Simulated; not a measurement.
# CdF2, PBE: a self-consistent calculation at fixed positions

Program: an electronic-structure code (development build), plane waves with its own PAW datasets. The system is an isolated atom, molecule or cluster in a periodic box.

## Input

Lengths are in Å, energies in eV and positions fractional. Keys for the starting density, mixing and convergence are left out.

```yaml
crystal:
  lattice:
    - [8.973679, 0.0, 0.0]
    - [0.0, 10.33101, 0.0]
    - [0.0, 0.0, 10.831538]
  atoms:
    - { symbol: Cd, position: [0.495720495, 0.499590396, 0.502924033] }
    - { symbol: F, position: [0.444079126, 0.385734177, 0.367909325] }
    - { symbol: F, position: [0.555920874, 0.614265823, 0.632090675] }
kpoints:
  mp_grid: { grid: [1, 1, 1], shift: [0.0, 0.0, 0.0] }
magnetization:
  spin_polarized: false
scf:
  occupations: { method: cold, width: 0.01 }
  lower_state_search: "off"
hamiltonian:
  pseudopotentials: { kind: paw }
  xc: pbe
basis:
  ecutwfc: 420
```

## Result

- Free energy: -9870.0302 eV per cell, -3290.0101 eV per atom (its zero depends on the PAW datasets)
- Energy extrapolated to zero smearing: -9870.0302 eV per cell
- Valence electrons: 34
- k-points at the start of the run: 1
- Spin: not polarised

Electrons near each atom are the smooth valence density's integral over a sphere (radii in Å: Cd 1.40, F 0.96). The spheres may overlap, only waves up to 11 Å⁻¹ are summed, and the values aren't ionic charges.

| Atom | Electrons |
|---|---|
| Cd 1 | 18.93 |
| F 2 | 6.65 |
| F 3 | 6.66 |

Long-wave Fourier components of the smooth valence density, as its integral over the cell times exp(-iG·r), in electrons:

| h k l | d, Å | Re | Im |
|---|---|---|---|
| 0 0 1 | 10.832 | -28.3 | 0.34 |
| 0 1 0 | 10.331 | -29.4 | -0.05 |
| 1 0 0 | 8.974 | -31.8 | -0.49 |
| 0 1 1 | 7.476 | 18.2 | -0.28 |
| 0 1 -1 | 7.476 | 32.0 | 0.38 |
| 1 0 1 | 6.910 | 23.1 | 0.15 |
| 1 0 -1 | 6.910 | 30.2 | 0.80 |
| 1 1 0 | 6.775 | 24.4 | 0.52 |
| 1 -1 0 | 6.775 | 30.8 | 0.43 |
| 1 1 1 | 5.744 | -12.8 | -0.19 |
| 1 1 -1 | 5.744 | -30.4 | -0.83 |
| 1 -1 1 | 5.744 | -29.4 | -0.10 |
| 1 -1 -1 | 5.744 | -22.2 | -0.73 |
| 0 0 2 | 5.416 | 15.8 | -0.62 |

This state isn't known to be the ground state.
